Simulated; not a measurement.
# In4As4Ca2, a composed functional: a self-consistent calculation at fixed positions

Program: an electronic-structure code (development build), plane waves with its own PAW datasets. The cell is strained, with displaced atoms. It was generated, and needn't be a real material.

## Input

Lengths are in Å, energies in eV and positions fractional. Keys for the starting density, mixing and convergence are left out.

```yaml
crystal:
  lattice:
    - [4.212005, -0.002927, -0.054661]
    - [-2.108538, 3.583655, 0.025131]
    - [-0.233575, -0.010852, 18.253441]
  atoms:
    - { symbol: In, position: [0.368493, 0.687126, 0.169808] }
    - { symbol: In, position: [0.636216, 0.352776, 0.672715] }
    - { symbol: In, position: [0.29389, 0.657864, 0.330967] }
    - { symbol: In, position: [0.650567, 0.331258, 0.81962] }
    - { symbol: As, position: [0.403068, 0.692503, 0.60038] }
    - { symbol: As, position: [0.660701, 0.332908, 0.107583] }
    - { symbol: As, position: [0.304089, 0.635854, 0.907311] }
    - { symbol: As, position: [0.676299, 0.365171, 0.398139] }
    - { symbol: Ca, position: [0.003929, 0.993944, 0.005437] }
    - { symbol: Ca, position: [0.946413, 0.964049, 0.493056] }
kpoints:
  mp_grid: { grid: [5, 5, 1], shift: [0.5, 0.0, 0.0] }
magnetization:
  spin_polarized: false
scf:
  occupations: { method: fermi_dirac }
  lower_state_search: "off"
hamiltonian:
  pseudopotentials: { kind: paw }
  xc: { exchange: { slater: 0.59, pbe: 0.41 }, correlation: pbe }
basis:
  ecutwfc: 420
```

## Result

- Free energy: -44631.6313 eV per cell, -4463.1631 eV per atom (its zero depends on the PAW datasets)
- Energy extrapolated to zero smearing: -44631.6200 eV per cell
- Valence electrons: 132
- k-points at the start of the run: 13
- Spin: not polarised

Electrons near each atom are the smooth valence density's integral over a sphere (radii in Å: In 1.40, As 1.40, Ca 1.40). The spheres may overlap, only waves up to 11 Å⁻¹ are summed, and the values aren't ionic charges.

| Atom | Electrons |
|---|---|
| In 1 | 11.48 |
| In 2 | 11.51 |
| In 3 | 11.45 |
| In 4 | 11.36 |
| As 5 | 14.12 |
| As 6 | 14.15 |
| As 7 | 13.98 |
| As 8 | 14.15 |
| Ca 9 | 8.44 |
| Ca 10 | 8.47 |

Long-wave Fourier components of the smooth valence density, as its integral over the cell times exp(-iG·r), in electrons:

| h k l | d, Å | Re | Im |
|---|---|---|---|
| 0 0 1 | 18.249 | -0.51 | -1.46 |
| 0 0 2 | 9.124 | 8.07 | -1.18 |
| 0 0 3 | 6.083 | 0.88 | -3.45 |
| 0 0 4 | 4.562 | -39.8 | 3.26 |
| 0 0 5 | 3.650 | 2.22 | 5.87 |
| 1 -1 0 | 3.633 | -20.0 | -1.27 |
| 1 0 0 | 3.628 | -30.7 | 3.46 |
| 0 1 0 | 3.582 | -29.3 | 3.25 |
| 1 -1 -1 | 3.578 | -5.70 | -3.82 |
| 1 0 -1 | 3.574 | 6.20 | -2.11 |
| 1 -1 1 | 3.548 | 0.13 | 3.94 |
| 1 0 1 | 3.543 | -0.47 | -9.29 |
| 0 1 -1 | 3.516 | -4.13 | -2.82 |
| 0 1 1 | 3.514 | 4.42 | -3.42 |

This state isn't known to be the ground state.
